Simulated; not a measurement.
# TlRu2As2O8Bi, r2SCAN: a self-consistent calculation at fixed positions

Program: an electronic-structure code (development build), plane waves with its own PAW datasets. The cell is a crystal's, with a point defect. It was generated, and needn't be a real material.

## Input

Lengths are in Å, energies in eV and positions fractional. Keys for the starting density, mixing and convergence are left out.

```yaml
crystal:
  lattice:
    - [5.201885, -0.003302, 0.068715]
    - [-2.603802, 4.457537, -0.042294]
    - [0.109369, -2.984919, 8.036772]
  atoms:
    - { symbol: Tl, position: [0.015039, 0.986016, 0.99816] }
    - { symbol: Ru, position: [0.161517, 0.32796, 0.514207] }
    - { symbol: Ru, position: [0.848807, 0.667908, 0.492741] }
    - { symbol: As, position: [0.463533, 0.876387, 0.27893] }
    - { symbol: As, position: [0.581739, 0.149664, 0.716195] }
    - { symbol: O, position: [0.350562, 0.709699, 0.057005] }
    - { symbol: O, position: [0.629231, 0.288754, 0.929851] }
    - { symbol: O, position: [0.122064, 0.562167, 0.34688] }
    - { symbol: O, position: [0.797531, 0.925615, 0.3563] }
    - { symbol: O, position: [0.462426, 0.237255, 0.349822] }
    - { symbol: O, position: [0.850655, 0.425269, 0.659345] }
    - { symbol: O, position: [0.215205, 0.094804, 0.676202] }
    - { symbol: O, position: [0.585049, 0.803991, 0.65907] }
    - { symbol: Bi, position: [0.170232, 0.636744, 0.840628] }
kpoints:
  mp_grid: { grid: [4, 4, 3], shift: [0.5, 0.5, 0.5] }
magnetization:
  spin_polarized: false
scf:
  occupations: { method: fermi_dirac, width: 0.0115 }
  lower_state_search: "off"
hamiltonian:
  pseudopotentials: { kind: paw }
  xc: r2scan
basis:
  ecutwfc: 500
```

## Result

- Free energy: -49910.9116 eV per cell, -3565.0651 eV per atom (its zero depends on the PAW datasets)
- Energy extrapolated to zero smearing: -49910.9111 eV per cell
- Valence electrons: 138
- k-points at the start of the run: 24
- Spin: not polarised

Electrons near each atom are the smooth valence density's integral over a sphere (radii in Å: Tl 1.40, Ru 1.40, As 1.40, O 0.95, Bi 1.40). The spheres may overlap, only waves up to 11 Å⁻¹ are summed, and the values aren't ionic charges.

| Atom | Electrons |
|---|---|
| Tl 1 | 11.42 |
| Ru 2 | 15.17 |
| Ru 3 | 15.25 |
| As 4 | 15.47 |
| As 5 | 16.80 |
| O 6 | 5.83 |
| O 7 | 5.71 |
| O 8 | 5.65 |
| O 9 | 5.79 |
| O 10 | 5.73 |
| O 11 | 6.12 |
| O 12 | 5.72 |
| O 13 | 5.81 |
| Bi 14 | 13.64 |

Long-wave Fourier components of the smooth valence density, as its integral over the cell times exp(-iG·r), in electrons:

| h k l | d, Å | Re | Im |
|---|---|---|---|
| 0 0 1 | 8.029 | -24.3 | 13.3 |
| 1 0 0 | 4.430 | -0.50 | -6.18 |
| 1 -1 0 | 4.398 | -17.2 | 0.60 |
| 0 1 -1 | 4.384 | -4.58 | 12.3 |
| 1 -1 1 | 4.245 | 2.99 | -8.51 |
| 1 0 -1 | 4.178 | -0.10 | -13.2 |
| 0 1 0 | 4.174 | 4.87 | 6.01 |
| 0 0 2 | 4.015 | 2.16 | 9.58 |
| 1 0 1 | 3.636 | -6.97 | -3.06 |
| 0 1 -2 | 3.588 | -7.78 | 5.45 |
| 1 -1 -1 | 3.560 | -19.5 | 6.47 |
| 1 -1 2 | 3.328 | 35.5 | -10.0 |
| 0 1 1 | 3.265 | 23.3 | 0.28 |
| 1 0 -2 | 3.250 | 26.2 | -3.72 |

This state isn't known to be the ground state.
